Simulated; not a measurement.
# GdB2Ru3, r2SCAN: a self-consistent calculation at fixed positions

Program: an electronic-structure code (development build), plane waves with its own PAW datasets. The cell is a slab in vacuum. It was generated, and needn't be a real material.

## Input

Lengths are in Å, energies in eV and positions fractional. Keys for the starting density, mixing and convergence are left out.

```yaml
crystal:
  lattice:
    - [5.533308, 0.0, 0.0]
    - [-2.743437, 4.801409, 0.0]
    - [0.0, 0.0, 12.526724]
  atoms:
    - { symbol: Gd, position: [0.994709, 0.984366, 0.193059] }
    - { symbol: B, position: [0.341426, 0.672073, 0.188214] }
    - { symbol: B, position: [0.671628, 0.336981, 0.191258] }
    - { symbol: Ru, position: [0.506767, 0.031783, 0.067945] }
    - { symbol: Ru, position: [0.518231, 0.516483, 0.065411] }
    - { symbol: Ru, position: [0.997747, 0.49689, 0.064016] }
kpoints:
  mp_grid: { grid: [4, 4, 1], shift: [0.0, 0.5, 0.0] }
magnetization:
  spin_polarized: false
scf:
  occupations: { method: fermi_dirac }
  lower_state_search: standard
hamiltonian:
  pseudopotentials: { kind: paw }
  xc: r2scan
basis:
  ecutwfc: 500
```

## Result

- Free energy: -27316.2745 eV per cell, -4552.7124 eV per atom (its zero depends on the PAW datasets)
- Energy extrapolated to zero smearing: -27316.0397 eV per cell
- Valence electrons: 72
- k-points at the start of the run: 8
- Spin: not polarised

Electrons near each atom are the smooth valence density's integral over a sphere (radii in Å: Gd 1.40, B 1.15, Ru 1.40). The spheres may overlap, only waves up to 11 Å⁻¹ are summed, and the values aren't ionic charges.

| Atom | Electrons |
|---|---|
| Gd 1 | 15.72 |
| B 2 | 2.46 |
| B 3 | 2.56 |
| Ru 4 | 15.10 |
| Ru 5 | 15.07 |
| Ru 6 | 15.04 |

Long-wave Fourier components of the smooth valence density, as its integral over the cell times exp(-iG·r), in electrons:

| h k l | d, Å | Re | Im |
|---|---|---|---|
| 0 0 1 | 12.527 | 50.8 | -40.1 |
| 0 0 2 | 6.263 | 13.3 | -44.9 |
| 1 0 0 | 4.804 | -1.14 | 2.80 |
| 0 1 0 | 4.801 | -1.42 | -0.06 |
| 1 -1 0 | 4.784 | -1.05 | -3.01 |
| 1 0 1 | 4.486 | -5.75 | -3.20 |
| 1 0 -1 | 4.486 | -8.59 | 7.46 |
| 0 1 1 | 4.483 | -6.99 | -6.55 |
| 0 1 -1 | 4.483 | -8.33 | 5.00 |
| 1 -1 1 | 4.469 | -8.87 | -7.70 |
| 1 -1 -1 | 4.469 | -5.49 | 3.44 |
| 0 0 3 | 4.176 | -3.75 | -26.7 |
| 1 0 2 | 3.812 | -13.5 | 2.69 |
| 1 0 -2 | 3.812 | -17.0 | -0.88 |

This state isn't known to be the ground state.
